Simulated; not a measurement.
# NiI2, a composed functional: a self-consistent calculation at fixed positions

Program: an electronic-structure code (development build), plane waves with its own PAW datasets. The cell is strained, with displaced atoms. It was generated, and needn't be a real material.

## Input

Lengths are in Å, energies in eV and positions fractional. Keys for the starting density, mixing and convergence are left out.

```yaml
crystal:
  lattice:
    - [1.968981, 3.406134, -0.007088]
    - [-1.972937, 3.408418, -0.00563]
    - [-1.974069, 1.12455, 6.624099]
  atoms:
    - { symbol: Ni, position: [0.096747, 0.976079, 0.014313], spin: 2.0 }
    - { symbol: I, position: [0.212181, 0.527094, 0.712349] }
    - { symbol: I, position: [0.745846, 0.459432, 0.270263] }
kpoints:
  mp_grid: { grid: [3, 3, 2], shift: [0, 0, 0] }
magnetization:
  spin_polarized: true
scf:
  occupations: { method: fermi_dirac, width: 0.0419 }
hamiltonian:
  pseudopotentials: { kind: paw }
  xc: { preset: r2scan0, exx: 0.339 }
basis:
  ecutwfc: 500
```

## Result

The hybrid ran on the mesh above. Its free energy and density were then corrected to a 5×6×3 mesh, by adding the change that an r2SCAN run showed between the two meshes.

- Free energy: -20899.7183 eV per cell, -6966.5728 eV per atom (its zero depends on the PAW datasets)
- Valence electrons: 52
- k-points at the start of the run: 10
- Spin: collinear
- Total spin moment of the cell: about 2.0 μB

Electrons near each atom are the smooth valence density's integral over a sphere (radii in Å: Ni 1.38, I 1.40). The spheres may overlap, only waves up to 11 Å⁻¹ are summed, and the values aren't ionic charges. The spin moments are the program's own, from other spheres that don't overlap.

| Atom | Electrons | Spin moment, μB |
|---|---|---|
| Ni 1 | 16.78 | 1.74 |
| I 2 | 15.11 | 0.09 |
| I 3 | 15.16 | 0.08 |

Long-wave Fourier components of the smooth valence density, as its integral over the cell times exp(-iG·r), in electrons:

| h k l | d, Å | Re | Im |
|---|---|---|---|
| 0 0 1 | 6.625 | 11.2 | -1.73 |
| 0 1 1 | 3.364 | 13.3 | 0.78 |
| 1 1 0 | 3.360 | 14.9 | -5.80 |
| 1 0 0 | 3.360 | 13.8 | -7.72 |
| 0 0 2 | 3.313 | -6.74 | -4.79 |
| 0 1 0 | 3.230 | -7.37 | 1.20 |
| 1 0 -1 | 3.228 | -9.39 | -8.57 |
| 1 1 1 | 3.219 | -9.07 | -12.1 |
| 1 1 -1 | 2.815 | 30.3 | -2.54 |
| 0 1 2 | 2.812 | 31.6 | 2.44 |
| 1 0 1 | 2.809 | 27.8 | -5.03 |
| 1 0 -2 | 2.592 | 15.7 | -5.11 |
| 0 1 -1 | 2.591 | 18.8 | 2.89 |
| 1 1 2 | 2.582 | 14.1 | -6.22 |

This state isn't known to be the ground state.
